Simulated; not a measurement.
# O10Sr2CsTa3, PBE: a self-consistent calculation at fixed positions

Program: an electronic-structure code (development build), plane waves with its own PAW datasets. The cell is strained, with displaced atoms. It was generated, and needn't be a real material.

## Input

Lengths are in Å, energies in eV and positions fractional. Keys for the starting density, mixing and convergence are left out.

```yaml
crystal:
  lattice:
    - [3.99506987, -0.0087043, -0.01071997]
    - [-0.0087043, 3.96549467, -0.0233893]
    - [-0.04271464, -0.09319666, 15.99622775]
  atoms:
    - { symbol: O, position: [0.96332214, 0.50781628, 0.25963805] }
    - { symbol: O, position: [0.47624707, 0.99981225, 0.26452847] }
    - { symbol: O, position: [0.0083799, 0.48488415, 0.74519222] }
    - { symbol: O, position: [0.49703064, 0.01207128, 0.73784953] }
    - { symbol: Sr, position: [0.51744507, 0.49931417, 0.1467518] }
    - { symbol: Sr, position: [0.51979463, 0.49608168, 0.85870932] }
    - { symbol: O, position: [0.99053519, 0.01580391, 0.39446901] }
    - { symbol: O, position: [0.98843301, 0.02663176, 0.59933385] }
    - { symbol: Cs, position: [0.50467002, 0.49483086, 0.50367638] }
    - { symbol: Ta, position: [0.02221354, 0.98562388, 0.28134187] }
    - { symbol: Ta, position: [0.01243448, 0.9829764, 0.71103073] }
    - { symbol: O, position: [0.98696543, 0.00481698, 0.1300946] }
    - { symbol: O, position: [0.011346, 0.02793012, 0.86758471] }
    - { symbol: O, position: [0.02694766, 0.50898733, 0.99710026] }
    - { symbol: O, position: [0.47784435, 0.99405274, 0.00142151] }
    - { symbol: Ta, position: [0.0160737, 0.01279784, 0.00322413] }
kpoints:
  mp_grid: { grid: [5, 5, 2], shift: [0.0, 0.0, 0.0] }
magnetization:
  spin_polarized: false
scf:
  occupations: { method: fermi_dirac }
  lower_state_search: "off"
hamiltonian:
  pseudopotentials: { kind: paw }
  xc: pbe
basis:
  ecutwfc: 420
```

## Result

- Free energy: -48251.0997 eV per cell, -3015.6937 eV per atom (its zero depends on the PAW datasets)
- Energy extrapolated to zero smearing: -48251.0994 eV per cell
- Valence electrons: 128
- k-points at the start of the run: 26
- Spin: not polarised

Electrons near each atom are the smooth valence density's integral over a sphere (radii in Å: O 0.95, Sr 1.40, Cs 1.40, Ta 1.40). The spheres may overlap, only waves up to 11 Å⁻¹ are summed, and the values aren't ionic charges.

| Atom | Electrons |
|---|---|
| O 1 | 5.78 |
| O 2 | 5.81 |
| O 3 | 5.73 |
| O 4 | 5.74 |
| Sr 5 | 8.02 |
| Sr 6 | 8.00 |
| O 7 | 5.68 |
| O 8 | 5.71 |
| Cs 9 | 6.69 |
| Ta 10 | 12.07 |
| Ta 11 | 11.75 |
| O 12 | 5.68 |
| O 13 | 5.61 |
| O 14 | 5.79 |
| O 15 | 5.81 |
| Ta 16 | 11.82 |

Long-wave Fourier components of the smooth valence density, as the integral over the cell of the density times exp(-iG·r), in electrons:

| h k l | d, Å | Re | Im |
|---|---|---|---|
| 0 0 1 | 15.995 | 19.2 | -0.42 |
| 0 0 2 | 7.998 | -15.0 | -0.81 |
| 0 0 3 | 5.332 | 13.0 | 1.45 |
| 0 0 4 | 3.999 | 23.8 | -1.07 |
| 1 0 0 | 3.995 | 28.8 | -1.94 |
| 0 1 0 | 3.965 | 28.6 | -1.96 |
| 1 0 -1 | 3.881 | 0.12 | -1.71 |
| 1 0 1 | 3.871 | 1.63 | -1.92 |
| 0 1 -1 | 3.859 | -1.83 | 0.53 |
| 0 1 1 | 3.838 | 1.89 | -0.66 |
| 1 0 -2 | 3.582 | -6.32 | -0.51 |
| 0 1 -2 | 3.569 | -5.83 | -0.11 |
| 1 0 2 | 3.566 | -4.66 | -1.16 |
| 0 1 2 | 3.536 | -4.81 | -2.48 |

This state isn't known to be the ground state.
